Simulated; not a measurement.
# Ca3NP, a composed functional: a self-consistent calculation at fixed positions

Program: an electronic-structure code (development build), plane waves with its own PAW datasets. The cell is a slab in vacuum. It was generated, and needn't be a real material.

## Input

Lengths are in Å, energies in eV and positions fractional. Keys for the starting density, mixing and convergence are left out.

```yaml
crystal:
  lattice:
    - [4.661408, 0.0, 0.0]
    - [-0.186949, -4.767296, 0.0]
    - [0.0, 0.0, 13.228948]
  atoms:
    - { symbol: Ca, position: [0.479114, 0.975498, 0.078732] }
    - { symbol: Ca, position: [0.971711, 0.486467, 0.091695] }
    - { symbol: Ca, position: [0.48929, 0.483806, 0.270682] }
    - { symbol: "N", position: [0.484618, 0.51818, 0.087967] }
    - { symbol: P, position: [0.005535, 0.00254, 0.266966] }
kpoints:
  mp_grid: { grid: [4, 4, 1], shift: [0.5, 0.5, 0.0] }
magnetization:
  spin_polarized: false
scf:
  occupations: { method: fermi_dirac, width: 0.0831 }
  lower_state_search: "off"
hamiltonian:
  pseudopotentials: { kind: paw }
  xc:
    exchange: { pbe: { weight: 1.0, kappa: 1.058, mu: 0.1482 } }
    correlation: pbesol
basis:
  ecutwfc: 420
```

## Result

- Free energy: -6534.6671 eV per cell, -1306.9334 eV per atom (its zero depends on the PAW datasets)
- Energy extrapolated to zero smearing: -6534.6644 eV per cell
- Valence electrons: 40
- k-points at the start of the run: 8
- Spin: not polarised

Electrons near each atom are the smooth valence density's integral over a sphere (radii in Å: Ca 1.40, N 1.02, P 1.39). The spheres may overlap, only waves up to 11 Å⁻¹ are summed, and the values aren't ionic charges.

| Atom | Electrons |
|---|---|
| Ca 1 | 8.60 |
| Ca 2 | 8.60 |
| Ca 3 | 8.38 |
| N 4 | 4.75 |
| P 5 | 4.15 |

Long-wave Fourier components of the smooth valence density, as its integral over the cell times exp(-iG·r), in electrons:

| h k l | d, Å | Re | Im |
|---|---|---|---|
| 0 0 1 | 13.229 | 18.9 | -26.8 |
| 0 0 2 | 6.614 | -2.19 | -16.4 |
| 0 1 0 | 4.767 | -8.58 | 0.24 |
| 1 0 0 | 4.658 | -8.55 | -0.73 |
| 0 1 1 | 4.485 | -3.58 | 7.64 |
| 0 1 -1 | 4.485 | -2.93 | -5.60 |
| 0 0 3 | 4.410 | 2.63 | -9.14 |
| 1 0 1 | 4.394 | -4.37 | 5.57 |
| 1 0 -1 | 4.394 | -3.22 | -5.72 |
| 0 1 2 | 3.868 | 3.54 | 4.55 |
| 0 1 -2 | 3.868 | 1.63 | -1.99 |
| 1 0 2 | 3.808 | 0.85 | 2.57 |
| 1 0 -2 | 3.808 | 0.64 | -1.89 |
| 1 -1 0 | 3.399 | -0.01 | 0.15 |

This state isn't known to be the ground state.
